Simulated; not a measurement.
# NbCrF6, PBE: a self-consistent calculation at fixed positions

Program: an electronic-structure code (development build), plane waves with its own PAW datasets. The cell is strained, with displaced atoms. It was generated, and needn't be a real material.

## Input

Lengths are in Å, energies in eV and positions fractional. Keys for the starting density, mixing and convergence are left out.

```yaml
crystal:
  lattice:
    - [-0.008302, 5.578183, 0.001785]
    - [5.614154, -0.008302, -0.01385]
    - [2.813492, 2.783578, -4.271276]
  atoms:
    - { symbol: Nb, position: [0.046999, 0.017309, 0.960121], spin: 1, spin_axis: [-0.00149, 1.0, 0.00032] }
    - { symbol: Cr, position: [0.533042, 0.538997, 0.93556], spin: 3, spin_axis: [-0.00149, 1.0, 0.00032] }
    - { symbol: F, position: [0.265561, 0.284547, 0.954359] }
    - { symbol: F, position: [0.283008, 0.751485, 0.996333] }
    - { symbol: F, position: [0.729682, 0.750485, 0.023516] }
    - { symbol: F, position: [0.769791, 0.240223, 0.021672] }
    - { symbol: F, position: [0.247736, 0.188485, 0.558577] }
    - { symbol: F, position: [0.782725, 0.739551, 0.482773] }
kpoints:
  mp_grid: { grid: [4, 4, 4], shift: [0.5, 0.5, 0.0] }
magnetization:
  noncollinear: true
  spin_orbit: false
scf:
  occupations: { method: fermi_dirac }
hamiltonian:
  pseudopotentials: { kind: paw }
  xc: pbe
basis:
  ecutwfc: 420
```

## Result

The moments were held by a constraint that the input above leaves out: spin_locking {"lock_directions": true}.

- Free energy: -12783.9068 eV per cell, -1597.9884 eV per atom (its zero depends on the PAW datasets)
- Energy extrapolated to zero smearing: -12783.8428 eV per cell
- Valence electrons: 69
- k-points at the start of the run: 32
- Spin: spinor wavefunctions
- Total spin moment of the cell: about (0.0, 5.0, 0.0) μB

Electrons near each atom are the smooth valence density's integral over a sphere (radii in Å: Nb 1.40, Cr 1.40, F 0.96). The spheres may overlap, only waves up to 11 Å⁻¹ are summed, and the values aren't ionic charges. The spin moments are the program's own, under a smooth weight round each atom that overlaps its neighbours', so an atom can show some of a neighbour's spin and they needn't add up to the total.

| Atom | Electrons | Spin moment (x, y, z), μB |
|---|---|---|
| Nb 1 | 12.28 | 0.00, 0.75, 0.00 |
| Cr 2 | 13.64 | -0.01, 3.27, 0.00 |
| F 3 | 6.79 | 0.00, 0.27, 0.00 |
| F 4 | 6.80 | 0.00, 0.35, 0.00 |
| F 5 | 6.73 | 0.00, 0.22, 0.00 |
| F 6 | 6.73 | 0.00, 0.17, 0.00 |
| F 7 | 6.84 | 0.00, 0.13, 0.00 |
| F 8 | 6.73 | 0.00, 0.26, 0.00 |

Long-wave Fourier components of the smooth valence density, as its integral over the cell times exp(-iG·r), in electrons:

| h k l | d, Å | Re | Im |
|---|---|---|---|
| 0 1 1 | 4.700 | -0.18 | -0.53 |
| 0 1 0 | 4.679 | -0.74 | 2.49 |
| 1 0 0 | 4.670 | -2.81 | -0.25 |
| 1 0 1 | 4.667 | 1.51 | -3.03 |
| 0 0 1 | 4.265 | 31.3 | 8.20 |
| 1 -1 0 | 3.963 | 30.6 | -1.13 |
| 1 1 1 | 3.951 | 31.0 | -3.87 |
| 1 -1 -1 | 2.909 | 3.88 | -2.03 |
| 1 1 2 | 2.903 | 4.43 | 2.08 |
| 1 -1 1 | 2.897 | 5.29 | 13.6 |
| 1 1 0 | 2.894 | 4.01 | -8.42 |
| 0 2 1 | 2.807 | 4.12 | 4.39 |
| 2 0 1 | 2.789 | 4.48 | -2.52 |
| 0 1 2 | 2.542 | -3.01 | -1.93 |
